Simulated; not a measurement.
# S4Cu2Sc2, r2SCAN: a self-consistent calculation at fixed positions

Program: an electronic-structure code (development build), plane waves with its own PAW datasets. The cell is strained, with displaced atoms. It was generated, and needn't be a real material.

## Input

Lengths are in Å, energies in eV and positions fractional. Keys for the starting density, mixing and convergence are left out.

```yaml
crystal:
  lattice:
    - [5.751461, 3.456279, -0.133746]
    - [-1.888551, 3.406738, -0.019215]
    - [-0.093538, -0.090246, 6.031088]
  atoms:
    - { symbol: S, position: [0.155806, 0.50431, 0.781708] }
    - { symbol: S, position: [0.639596, 0.068469, 0.759147] }
    - { symbol: S, position: [0.336083, 0.027057, 0.265277] }
    - { symbol: S, position: [0.839043, 0.498859, 0.242549] }
    - { symbol: Cu, position: [0.148952, 0.500074, 0.374532] }
    - { symbol: Cu, position: [0.659547, 0.007696, 0.444378] }
    - { symbol: Sc, position: [0.002963, 0.994497, 0.985207] }
    - { symbol: Sc, position: [0.489458, 0.464278, 0.981671] }
kpoints:
  mp_grid: { grid: [3, 5, 3], shift: [0.5, 0.5, 0.0] }
magnetization:
  spin_polarized: false
scf:
  occupations: { method: cold, width: 0.0611 }
hamiltonian:
  pseudopotentials: { kind: paw }
  xc: r2scan
basis:
  ecutwfc: 500
```

## Result

- Free energy: -21177.4083 eV per cell, -2647.1760 eV per atom (its zero depends on the PAW datasets)
- Energy extrapolated to zero smearing: -21177.4083 eV per cell
- Valence electrons: 84
- k-points at the start of the run: 23
- Spin: not polarised

Electrons near each atom are the smooth valence density's integral over a sphere (radii in Å: S 1.32, Cu 1.40, Sc 1.40). The spheres may overlap, only waves up to 11 Å⁻¹ are summed, and the values aren't ionic charges.

| Atom | Electrons |
|---|---|
| S 1 | 5.47 |
| S 2 | 5.84 |
| S 3 | 5.45 |
| S 4 | 5.47 |
| Cu 5 | 18.64 |
| Cu 6 | 18.86 |
| Sc 7 | 9.43 |
| Sc 8 | 9.56 |

Long-wave Fourier components of the smooth valence density, as the integral over the cell of the density times exp(-iG·r), in electrons:

| h k l | d, Å | Re | Im |
|---|---|---|---|
| 1 0 0 | 6.702 | 0.65 | -0.51 |
| 0 0 1 | 6.027 | -9.70 | -16.6 |
| 1 0 -1 | 4.575 | 6.64 | 0.19 |
| 1 0 1 | 4.394 | -2.37 | -9.02 |
| 0 1 0 | 3.893 | -0.30 | -4.39 |
| 1 1 0 | 3.418 | -9.67 | 28.5 |
| 2 0 0 | 3.351 | -2.06 | -28.1 |
| 1 -1 0 | 3.317 | -11.9 | 21.4 |
| 0 1 -1 | 3.284 | -4.87 | -5.90 |
| 0 1 1 | 3.256 | -3.68 | 4.64 |
| 0 0 2 | 3.014 | 13.1 | 28.2 |
| 1 1 -1 | 3.010 | 21.5 | -28.5 |
| 2 0 -1 | 2.981 | 25.6 | 14.7 |
| 1 1 1 | 2.937 | 28.0 | -6.58 |

This state isn't known to be the ground state.
